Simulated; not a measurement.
# Nd2Bi2Cl2Se4, a composed functional: a self-consistent calculation at fixed positions

Program: an electronic-structure code (development build), plane waves with its own PAW datasets. The cell is a known structure type with other elements put in, then strained and with its atoms displaced. It was generated, and needn't be a real material.

## Input

Lengths are in Å, energies in eV and positions fractional. Keys for the starting density, mixing and convergence are left out.

```yaml
crystal:
  lattice:
    - [-5.97892, -0.04317, 0.041884]
    - [-0.042771, -5.848358, 0.040893]
    - [2.943218, -0.023984, 6.943463]
  atoms:
    - { symbol: Nd, position: [0.368994, 0.744795, 0.777294] }
    - { symbol: Nd, position: [0.634227, 0.240115, 0.243422] }
    - { symbol: Bi, position: [0.102331, 0.735867, 0.185883] }
    - { symbol: Bi, position: [0.892832, 0.258046, 0.820738] }
    - { symbol: Cl, position: [0.76731, 0.745594, 0.499954] }
    - { symbol: Cl, position: [0.25035, 0.284488, 0.504247] }
    - { symbol: Se, position: [0.738397, 0.002788, 0.005097] }
    - { symbol: Se, position: [0.258669, 0.524608, 0.00187] }
    - { symbol: Se, position: [0.253756, 0.004652, 0.015469] }
    - { symbol: Se, position: [0.766139, 0.502714, 0.995398] }
kpoints:
  mp_grid: { grid: [3, 3, 3], shift: [0.0, 0.0, 0.0] }
magnetization:
  spin_polarized: false
scf:
  occupations: { method: fermi_dirac }
  lower_state_search: standard
hamiltonian:
  pseudopotentials: { kind: paw }
  xc: { exchange: r2scan, correlation: pbe }
basis:
  ecutwfc: 500
```

## Result

- Free energy: -63581.0227 eV per cell, -6358.1023 eV per atom (its zero depends on the PAW datasets)
- Energy extrapolated to zero smearing: -63580.6568 eV per cell
- Valence electrons: 136
- k-points at the start of the run: 14
- Spin: not polarised

Electrons near each atom are the smooth valence density's integral over a sphere (radii in Å: Nd 1.40, Bi 1.40, Cl 1.28, Se 1.40). The spheres may overlap, only waves up to 11 Å⁻¹ are summed, and the values aren't ionic charges.

| Atom | Electrons |
|---|---|
| Nd 1 | 11.87 |
| Nd 2 | 11.74 |
| Bi 3 | 13.32 |
| Bi 4 | 13.27 |
| Cl 5 | 6.20 |
| Cl 6 | 6.20 |
| Se 7 | 15.70 |
| Se 8 | 15.86 |
| Se 9 | 15.70 |
| Se 10 | 15.86 |

Long-wave Fourier components of the smooth valence density, as its integral over the cell times exp(-iG·r), in electrons:

| h k l | d, Å | Re | Im |
|---|---|---|---|
| 0 0 1 | 6.963 | 59.8 | -1.86 |
| 0 1 0 | 5.848 | -2.65 | 1.92 |
| 1 0 0 | 5.520 | 4.34 | 0.29 |
| 1 0 -1 | 5.467 | 3.76 | -0.31 |
| 0 1 1 | 4.508 | 1.72 | -0.18 |
| 0 1 -1 | 4.449 | -0.19 | 4.84 |
| 1 1 0 | 4.052 | 14.4 | 2.16 |
| 1 1 -1 | 4.009 | -11.5 | -3.15 |
| 1 -1 -1 | 3.978 | 5.75 | -0.29 |
| 1 -1 0 | 3.977 | -20.4 | 1.14 |
| 1 0 1 | 3.691 | 3.83 | -0.70 |
| 1 0 -2 | 3.643 | 9.12 | 0.77 |
| 0 0 2 | 3.482 | 29.2 | -0.41 |
| 1 1 1 | 3.149 | 34.1 | -1.41 |

This state isn't known to be the ground state.
